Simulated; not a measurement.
# Ba2Hg, PBE +U with spin-orbit coupling: a self-consistent calculation at fixed positions

Program: an electronic-structure code (development build), plane waves with its own PAW datasets. The cell matches entry 1542139 of the Crystallography Open Database, at 1.046 times its volume per atom.

## Input

Lengths are in Å, energies in eV and positions fractional. Keys for the starting density, mixing and convergence are left out.

```yaml
crystal:
  lattice:
    - [0.0, 4.263407, 0.0]
    - [4.263407, 0.0, 0.0]
    - [2.131703, 2.131703, -7.70966]
  atoms:
    - { symbol: Ba, position: [0.37, 0.37, 0.26] }
    - { symbol: Ba, position: [0.63, 0.63, 0.74] }
    - { symbol: Hg, position: [0.0, 0.0, 0.0] }
kpoints:
  mp_grid: { grid: [5, 5, 3], shift: [0.0, 0.0, 0.5] }
magnetization:
  noncollinear: true
  spin_orbit: true
scf:
  occupations: { method: gaussian, width: 0.0138 }
hamiltonian:
  pseudopotentials: { kind: paw_fr }
  xc: pbe
  hubbard:
    projectors: all-electron-ortho-atomic
    sites: [{ species: Hg, l: d, u: 9.16, j: 0.6 }]
basis:
  ecutwfc: 420
```

## Result

- Free energy: -25763.8207 eV per cell, -8587.9402 eV per atom (its zero depends on the PAW datasets)
- Energy extrapolated to zero smearing: -25763.8204 eV per cell
- Valence electrons: 40
- k-points at the start of the run: 24
- Spin: spinor wavefunctions, with every site's spin moment under 0.01 μB

Electrons near each atom are the smooth valence density's integral over a sphere (radii in Å: Ba 1.40, Hg 1.40). The spheres may overlap, only waves up to 11 Å⁻¹ are summed, and the values aren't ionic charges.

| Atom | Electrons |
|---|---|
| Ba 1 | 7.33 |
| Ba 2 | 7.33 |
| Hg 3 | 18.59 |

Eigenvalues of the Hubbard occupation matrices (spin and orbital together):

- Hg 3 5d: 1.00 1.00 1.00 1.00 1.00 1.00 1.00 1.00 1.00 1.00

Long-wave Fourier components of the smooth valence density, as its integral over the cell times exp(-iG·r), in electrons:

| h k l | d, Å | Re | Im |
|---|---|---|---|
| 0 0 1 | 7.710 | 17.5 | 0.00 |
| 0 1 0 | 4.109 | 8.22 | 0.00 |
| 1 0 0 | 4.109 | 8.22 | 0.00 |
| 0 1 1 | 4.109 | 8.22 | 0.00 |
| 1 0 1 | 4.109 | 8.22 | 0.00 |
| 0 0 2 | 3.855 | 5.16 | 0.00 |
| 0 1 2 | 3.281 | 19.4 | 0.00 |
| 0 1 -1 | 3.281 | 19.4 | 0.00 |
| 1 0 2 | 3.281 | 19.4 | 0.00 |
| 1 0 -1 | 3.281 | 19.4 | 0.00 |
| 1 1 1 | 3.015 | 19.5 | 0.00 |
| 1 -1 0 | 3.015 | 19.4 | 0.00 |
| 1 1 0 | 2.808 | 11.3 | 0.00 |
| 1 1 2 | 2.808 | 11.3 | 0.00 |

This state isn't known to be the ground state.
